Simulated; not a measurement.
# PtCoF6, PBE +U: a self-consistent calculation at fixed positions

Program: an electronic-structure code (development build), plane waves with its own PAW datasets. The cell is strained, with displaced atoms. It was generated, and needn't be a real material.

## Input

Lengths are in Å, energies in eV and positions fractional. Keys for the starting density, mixing and convergence are left out.

```yaml
crystal:
  lattice:
    - [4.962742, -0.002145, -0.041957]
    - [-2.483229, 4.31234, 0.011514]
    - [-0.03739, -2.884237, 4.575395]
  atoms:
    - { symbol: Pt, position: [0.00591, 0.04239, 0.012946] }
    - { symbol: Co, position: [0.459418, 0.938655, 0.53416] }
    - { symbol: F, position: [0.267111, 0.917662, 0.734979] }
    - { symbol: F, position: [0.894273, 0.132727, 0.754889] }
    - { symbol: F, position: [0.694088, 0.523931, 0.78279] }
    - { symbol: F, position: [0.750797, 0.119899, 0.270681] }
    - { symbol: F, position: [0.184651, 0.876036, 0.268827] }
    - { symbol: F, position: [0.320608, 0.44096, 0.218721] }
kpoints:
  mp_grid: { grid: [5, 5, 4], shift: [0.0, 0.0, 0.0] }
magnetization:
  spin_polarized: true
scf:
  occupations: { method: gaussian, width: 0.0636 }
hamiltonian:
  pseudopotentials: { kind: paw }
  xc: pbe
  hubbard:
    projectors: all-electron-ortho-atomic
    sites: [{ species: Co, l: d, u_eff: 1.5 }]
basis:
  ecutwfc: 420
```

## Result

- Free energy: -22486.2849 eV per cell, -2810.7856 eV per atom (its zero depends on the PAW datasets)
- Energy extrapolated to zero smearing: -22486.2849 eV per cell
- Valence electrons: 77
- k-points at the start of the run: 51
- Spin: collinear
- Total spin moment of the cell: about 3.0 μB

Electrons near each atom are the smooth valence density's integral over a sphere (radii in Å: Pt 1.40, Co 1.39, F 0.96). The spheres may overlap, only waves up to 11 Å⁻¹ are summed, and the values aren't ionic charges. The spin moments are the program's own, from other spheres that don't overlap.

| Atom | Electrons | Spin moment, μB |
|---|---|---|
| Pt 1 | 18.85 | 0.03 |
| Co 2 | 19.00 | 2.00 |
| F 3 | 7.11 | 0.12 |
| F 4 | 6.83 | 0.04 |
| F 5 | 6.78 | 0.03 |
| F 6 | 6.71 | 0.03 |
| F 7 | 6.74 | 0.06 |
| F 8 | 7.23 | 0.05 |

Eigenvalues of the Hubbard occupation matrices (spin up; spin down):

- Co 2 3d: 0.88 0.97 0.99 0.99 1.00; 0.15 0.16 0.24 0.83 0.98

Long-wave Fourier components of the smooth valence density, as the integral over the cell of the density times exp(-iG·r), in electrons:

| h k l | d, Å | Re | Im |
|---|---|---|---|
| 0 0 1 | 4.569 | 0.33 | 1.98 |
| 1 -1 0 | 4.120 | -3.15 | 3.43 |
| 0 1 -1 | 4.118 | -1.00 | -11.1 |
| 1 0 0 | 4.082 | 1.54 | -5.47 |
| 1 0 -1 | 3.670 | 31.4 | 5.20 |
| 0 1 0 | 3.642 | 30.4 | -0.74 |
| 1 -1 1 | 3.624 | 34.0 | -0.50 |
| 1 -1 -1 | 2.697 | 17.1 | 2.88 |
| 0 1 -2 | 2.688 | 12.0 | 8.77 |
| 1 0 1 | 2.658 | 13.3 | 1.78 |
| 1 -2 1 | 2.488 | 7.60 | -0.01 |
| 1 1 -1 | 2.486 | -1.12 | 7.18 |
| 2 -1 0 | 2.481 | 9.70 | 5.93 |
| 1 0 -2 | 2.329 | 2.64 | -5.54 |

This state isn't known to be the ground state.
